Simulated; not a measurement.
# PLiS3Zn, PBE0: a self-consistent calculation at fixed positions

Program: an electronic-structure code (development build), plane waves with its own PAW datasets. The cell is a crystal's, with a point defect. It was generated, and needn't be a real material.

## Input

Lengths are in Å, energies in eV and positions fractional. Keys for the starting density, mixing and convergence are left out.

```yaml
crystal:
  lattice:
    - [0.014367, 5.863244, 0.002111]
    - [5.77358, 0.014367, -0.075504]
    - [2.952621, 2.937166, -4.669447]
  atoms:
    - { symbol: P, position: [0.746738, 0.252087, 0.500116] }
    - { symbol: Li, position: [0.507399, 0.504854, 0.997326] }
    - { symbol: S, position: [0.412523, 0.914116, 0.735397] }
    - { symbol: S, position: [0.855982, 0.343557, 0.73346] }
    - { symbol: S, position: [0.650112, 0.585538, 0.269743] }
    - { symbol: Zn, position: [0.000423, 0.998531, 0.008964] }
kpoints:
  mp_grid: { grid: [2, 2, 2], shift: [0, 0, 0] }
magnetization:
  spin_polarized: false
scf:
  occupations: { method: fermi_dirac }
hamiltonian:
  pseudopotentials: { kind: paw }
  xc: pbe0
basis:
  ecutwfc: 420
```

## Result

The hybrid ran on the mesh above. Its free energy and density were then corrected to a 4×4×4 mesh, by adding the change that a PBE run showed between the two meshes.

- Free energy: -6991.3188 eV per cell, -1165.2198 eV per atom (its zero depends on the PAW datasets)
- Valence electrons: 38
- k-points at the start of the run: 8
- Spin: not polarised

Electrons near each atom are the smooth valence density's integral over a sphere (radii in Å: P 1.39, Li 1.40, S 1.32, Zn 1.40). The spheres may overlap, only waves up to 11 Å⁻¹ are summed, and the values aren't ionic charges.

| Atom | Electrons |
|---|---|
| P 1 | 5.07 |
| Li 2 | 2.67 |
| S 3 | 5.43 |
| S 4 | 5.43 |
| S 5 | 5.50 |
| Zn 6 | 11.04 |

Long-wave Fourier components of the smooth valence density, as its integral over the cell times exp(-iG·r), in electrons:

| h k l | d, Å | Re | Im |
|---|---|---|---|
| 0 1 1 | 4.957 | 12.0 | 7.97 |
| 1 0 0 | 4.956 | 4.15 | 8.24 |
| 1 0 1 | 4.952 | 10.7 | -2.76 |
| 0 1 0 | 4.843 | 5.33 | -2.13 |
| 0 0 1 | 4.632 | 7.60 | 3.74 |
| 1 1 1 | 4.123 | 12.2 | -0.40 |
| 1 -1 0 | 4.103 | 4.66 | -1.46 |
| 1 1 2 | 3.107 | 12.1 | 7.08 |
| 1 -1 -1 | 3.100 | 13.5 | 8.15 |
| 1 1 0 | 3.053 | 11.9 | -7.96 |
| 1 -1 1 | 3.043 | 11.0 | -8.32 |
| 2 0 1 | 2.932 | 4.70 | 0.50 |
| 0 2 1 | 2.886 | 4.88 | -1.39 |
| 0 1 2 | 2.752 | 7.10 | -2.89 |

This state isn't known to be the ground state.
